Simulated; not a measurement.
# I6Y2, r2SCAN: a self-consistent calculation at fixed positions

Program: an electronic-structure code (development build), plane waves with its own PAW datasets. The cell is disordered. It was generated, and needn't be a real material.

## Input

Lengths are in Å, energies in eV and positions fractional. Keys for the starting density, mixing and convergence are left out.

```yaml
crystal:
  lattice:
    - [6.727342, -0.358621, 1.242855]
    - [-0.393687, 7.35078, 0.027529]
    - [0.523028, -0.413154, 7.914967]
  atoms:
    - { symbol: I, position: [0.362664, 0.088969, 0.178085] }
    - { symbol: I, position: [0.034105, 0.746342, 0.414287] }
    - { symbol: I, position: [0.515624, 0.508112, 0.352528] }
    - { symbol: I, position: [0.583733, 0.958574, 0.497808] }
    - { symbol: I, position: [0.898587, 0.229097, 0.156492] }
    - { symbol: I, position: [0.159878, 0.888198, 0.844912] }
    - { symbol: "Y", position: [0.622983, 0.660461, 0.880741] }
    - { symbol: "Y", position: [0.012059, 0.278376, 0.616274] }
kpoints:
  mp_grid: { grid: [3, 3, 3], shift: [0.0, 0.5, 0.5] }
magnetization:
  spin_polarized: false
scf:
  occupations: { method: gaussian, width: 0.061 }
  lower_state_search: "off"
hamiltonian:
  pseudopotentials: { kind: paw }
  xc: r2scan
basis:
  ecutwfc: 500
```

## Result

- Free energy: -52887.0494 eV per cell, -6610.8812 eV per atom (its zero depends on the PAW datasets)
- Energy extrapolated to zero smearing: -52887.0357 eV per cell
- Valence electrons: 124
- k-points at the start of the run: 14
- Spin: not polarised

Electrons near each atom are the smooth valence density's integral over a sphere (radii in Å: I 1.40, Y 1.40). The spheres may overlap, only waves up to 11 Å⁻¹ are summed, and the values aren't ionic charges.

| Atom | Electrons |
|---|---|
| I 1 | 15.00 |
| I 2 | 15.01 |
| I 3 | 15.01 |
| I 4 | 15.01 |
| I 5 | 15.00 |
| I 6 | 15.03 |
| Y 7 | 8.46 |
| Y 8 | 8.44 |

Long-wave Fourier components of the smooth valence density, as the integral over the cell of the density times exp(-iG·r), in electrons:

| h k l | d, Å | Re | Im |
|---|---|---|---|
| 0 0 1 | 7.692 | -14.3 | -22.4 |
| 0 1 0 | 7.319 | 19.6 | 5.46 |
| 1 0 0 | 6.607 | -0.30 | -3.81 |
| 1 0 1 | 5.755 | 8.89 | 3.32 |
| 0 1 -1 | 5.375 | 23.1 | -15.8 |
| 0 1 1 | 5.232 | -12.0 | -7.51 |
| 1 -1 0 | 5.152 | -3.56 | -10.7 |
| 1 -1 1 | 4.767 | 0.38 | -8.05 |
| 1 1 0 | 4.689 | 8.79 | -17.2 |
| 1 0 -1 | 4.498 | 2.26 | -17.3 |
| 1 1 1 | 4.314 | 15.7 | -21.8 |
| 1 -1 -1 | 3.918 | 7.14 | -8.58 |
| 0 0 2 | 3.846 | -0.98 | 13.1 |
| 1 1 -1 | 3.752 | 3.02 | -20.9 |

This state isn't known to be the ground state.
